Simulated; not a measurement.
# Si4Hg4Sb6, PBE: a self-consistent calculation at fixed positions

Program: an electronic-structure code (development build), plane waves with its own PAW datasets. The cell is a known structure type with other elements put in, at an estimated volume. It was generated, and needn't be a real material.

## Input

Lengths are in Å, energies in eV and positions fractional. Keys for the starting density, mixing and convergence are left out.

```yaml
crystal:
  lattice:
    - [0.0, 4.464214, 0.0]
    - [8.362419, -2.232107, 0.0]
    - [-0.941392, 2.232107, -9.939044]
  atoms:
    - { symbol: Si, position: [0.26447, 0.86579, 0.33685] }
    - { symbol: Si, position: [0.73553, 0.13421, 0.66315] }
    - { symbol: Si, position: [0.39784, 0.74057, 0.94489] }
    - { symbol: Si, position: [0.60216, 0.25943, 0.05511] }
    - { symbol: Hg, position: [0.04105, 0.77106, 0.68896] }
    - { symbol: Hg, position: [0.95895, 0.22894, 0.31104] }
    - { symbol: Hg, position: [0.40899, 0.47165, 0.65367] }
    - { symbol: Hg, position: [0.59101, 0.52835, 0.34633] }
    - { symbol: Sb, position: [0.08039, 0.03557, 0.87479] }
    - { symbol: Sb, position: [0.91961, 0.96443, 0.12521] }
    - { symbol: Sb, position: [0.15526, 0.5065, 0.19598] }
    - { symbol: Sb, position: [0.84474, 0.4935, 0.80402] }
    - { symbol: Sb, position: [0.38686, 0.23175, 0.45803] }
    - { symbol: Sb, position: [0.61314, 0.76825, 0.54197] }
kpoints:
  mp_grid: { grid: [4, 2, 2], shift: [0.5, 0.0, 0.0] }
magnetization:
  spin_polarized: false
scf:
  occupations: { method: fermi_dirac }
  lower_state_search: "off"
hamiltonian:
  pseudopotentials: { kind: paw }
  xc: pbe
basis:
  ecutwfc: 420
```

## Result

- Free energy: -96693.6431 eV per cell, -6906.6888 eV per atom (its zero depends on the PAW datasets)
- Energy extrapolated to zero smearing: -96693.5403 eV per cell
- Valence electrons: 186
- k-points at the start of the run: 8
- Spin: not polarised

Electrons near each atom are the smooth valence density's integral over a sphere (radii in Å: Si 1.40, Hg 1.40, Sb 1.40). The spheres may overlap, only waves up to 11 Å⁻¹ are summed, and the values aren't ionic charges.

| Atom | Electrons |
|---|---|
| Si 1 | 2.70 |
| Si 2 | 2.70 |
| Si 3 | 2.64 |
| Si 4 | 2.64 |
| Hg 5 | 18.81 |
| Hg 6 | 18.81 |
| Hg 7 | 18.80 |
| Hg 8 | 18.80 |
| Sb 9 | 13.07 |
| Sb 10 | 13.07 |
| Sb 11 | 13.14 |
| Sb 12 | 13.14 |
| Sb 13 | 13.22 |
| Sb 14 | 13.22 |

Long-wave Fourier components of the smooth valence density, as its integral over the cell times exp(-iG·r), in electrons:

| h k l | d, Å | Re | Im |
|---|---|---|---|
| 0 0 1 | 9.939 | -30.8 | 0.00 |
| 0 1 0 | 8.325 | -25.2 | 0.00 |
| 0 1 -1 | 6.701 | 49.9 | 0.00 |
| 0 1 1 | 6.105 | -5.16 | 0.00 |
| 0 0 2 | 4.970 | -32.0 | 0.00 |
| 0 1 -2 | 4.456 | -1.66 | 0.00 |
| 1 0 0 | 4.235 | 15.4 | 0.00 |
| 1 -1 1 | 4.235 | 15.5 | 0.00 |
| 1 0 1 | 4.193 | 39.9 | 0.00 |
| 1 -1 0 | 4.193 | 39.9 | 0.00 |
| 0 2 0 | 4.163 | 15.2 | 0.00 |
| 0 1 2 | 4.100 | 52.9 | 0.00 |
| 0 2 -1 | 3.975 | 41.8 | 0.00 |
| 0 2 1 | 3.717 | 22.7 | 0.00 |

This state isn't known to be the ground state.
